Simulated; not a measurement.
# Zr2N2Si, PBE: a self-consistent calculation at fixed positions

Program: an electronic-structure code (development build), plane waves with its own PAW datasets. The cell is a known structure type with other elements put in, at an estimated volume. It was generated, and needn't be a real material.

## Input

Lengths are in Å, energies in eV and positions fractional. Keys for the starting density, mixing and convergence are left out.

```yaml
crystal:
  lattice:
    - [0.0, 3.460584, 0.0]
    - [3.460584, 0.0, 0.0]
    - [1.730292, 1.730292, -5.47608]
  atoms:
    - { symbol: Zr, position: [0.344, 0.344, 0.312] }
    - { symbol: Zr, position: [0.656, 0.656, 0.688] }
    - { symbol: "N", position: [0.75, 0.25, 0.5] }
    - { symbol: "N", position: [0.25, 0.75, 0.5] }
    - { symbol: Si, position: [0.0, 0.0, 0.0] }
kpoints:
  mp_grid: { grid: [6, 6, 4], shift: [0.0, 0.0, 0.0] }
magnetization:
  spin_polarized: false
scf:
  occupations: { method: fermi_dirac, width: 0.0116 }
  lower_state_search: "off"
hamiltonian:
  pseudopotentials: { kind: paw }
  xc: pbe
basis:
  ecutwfc: 420
```

## Result

- Free energy: -9774.2076 eV per cell, -1954.8415 eV per atom (its zero depends on the PAW datasets)
- Energy extrapolated to zero smearing: -9774.2070 eV per cell
- Valence electrons: 38
- k-points at the start of the run: 47
- Spin: not polarised

Electrons near each atom are the smooth valence density's integral over a sphere (radii in Å: Zr 1.40, N 1.02, Si 1.40). The spheres may overlap, only waves up to 11 Å⁻¹ are summed, and the values aren't ionic charges.

| Atom | Electrons |
|---|---|
| Zr 1 | 10.90 |
| Zr 2 | 10.90 |
| N 3 | 5.29 |
| N 4 | 5.29 |
| Si 5 | 3.22 |

Long-wave Fourier components of the smooth valence density, as its integral over the cell times exp(-iG·r), in electrons:

| h k l | d, Å | Re | Im |
|---|---|---|---|
| 0 0 1 | 5.476 | -13.5 | 0.00 |
| 0 1 0 | 3.300 | -5.94 | 0.00 |
| 0 1 1 | 3.300 | -5.94 | 0.00 |
| 1 0 0 | 3.300 | -5.94 | 0.00 |
| 1 0 1 | 3.300 | -5.94 | 0.00 |
| 0 0 2 | 2.738 | -0.25 | 0.00 |
| 0 1 2 | 2.511 | 9.82 | 0.00 |
| 0 1 -1 | 2.511 | 9.82 | 0.00 |
| 1 0 2 | 2.511 | 9.82 | 0.00 |
| 1 0 -1 | 2.511 | 9.82 | 0.00 |
| 1 1 1 | 2.447 | 3.71 | 0.00 |
| 1 -1 0 | 2.447 | 3.71 | 0.00 |
| 1 1 0 | 2.234 | 2.38 | 0.00 |
| 1 1 2 | 2.234 | 2.38 | 0.00 |

This state isn't known to be the ground state.
